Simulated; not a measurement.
# GaGeLi4Au2, r2SCAN: a self-consistent calculation at fixed positions

Program: an electronic-structure code (development build), plane waves with its own PAW datasets. The cell is a crystal's, with a point defect. It was generated, and needn't be a real material.

## Input

Lengths are in Å, energies in eV and positions fractional. Keys for the starting density, mixing and convergence are left out.

```yaml
crystal:
  lattice:
    - [-3.014456, -0.019754, 3.142049]
    - [3.077576, 0.011328, 3.205169]
    - [0.031082, 6.284427, -0.008427]
  atoms:
    - { symbol: Ga, position: [0.069153, 0.055663, 0.993256] }
    - { symbol: Ge, position: [0.57955, 0.504644, 0.479373] }
    - { symbol: Li, position: [0.994286, 0.570239, 0.27952] }
    - { symbol: Li, position: [0.49624, 0.026703, 0.748374] }
    - { symbol: Au, position: [0.050033, 0.498474, 0.765188] }
    - { symbol: Au, position: [0.509854, 0.032297, 0.28108] }
    - { symbol: Li, position: [0.970148, 0.968798, 0.50259] }
    - { symbol: Li, position: [0.522123, 0.521526, 0.014714] }
kpoints:
  mp_grid: { grid: [4, 4, 3], shift: [0.5, 0.5, 0.0] }
magnetization:
  spin_polarized: false
scf:
  occupations: { method: cold, width: 0.0469 }
  lower_state_search: "off"
hamiltonian:
  pseudopotentials: { kind: paw }
  xc: r2scan
basis:
  ecutwfc: 500
```

## Result

- Free energy: -35243.8186 eV per cell, -4405.4773 eV per atom (its zero depends on the PAW datasets)
- Energy extrapolated to zero smearing: -35243.8188 eV per cell
- Valence electrons: 77
- k-points at the start of the run: 24
- Spin: not polarised

Electrons near each atom are the smooth valence density's integral over a sphere (radii in Å: Ga 1.40, Ge 1.40, Li 1.40, Au 1.40). The spheres may overlap, only waves up to 11 Å⁻¹ are summed, and the values aren't ionic charges.

| Atom | Electrons |
|---|---|
| Ga 1 | 12.09 |
| Ge 2 | 13.09 |
| Li 3 | 2.90 |
| Li 4 | 2.76 |
| Au 5 | 17.95 |
| Au 6 | 18.03 |
| Li 7 | 2.99 |
| Li 8 | 2.83 |

Long-wave Fourier components of the smooth valence density, as its integral over the cell times exp(-iG·r), in electrons:

| h k l | d, Å | Re | Im |
|---|---|---|---|
| 0 0 1 | 6.284 | -2.98 | -1.07 |
| 0 1 0 | 4.440 | -1.63 | -5.20 |
| 1 0 0 | 4.350 | -1.12 | -1.95 |
| 0 1 1 | 3.635 | 11.2 | -24.2 |
| 0 1 -1 | 3.617 | 13.4 | 17.2 |
| 1 0 -1 | 3.592 | 11.7 | -33.6 |
| 1 0 1 | 3.562 | 23.6 | 13.7 |
| 1 1 0 | 3.173 | -8.37 | -3.52 |
| 0 0 2 | 3.142 | -4.22 | 10.6 |
| 1 -1 0 | 3.045 | -4.89 | -4.34 |
| 1 1 -1 | 2.836 | 0.10 | -1.93 |
| 1 1 1 | 2.829 | -0.74 | -4.13 |
| 1 -1 -1 | 2.752 | 7.74 | 4.92 |
| 1 -1 1 | 2.730 | -3.96 | 3.44 |

This state isn't known to be the ground state.
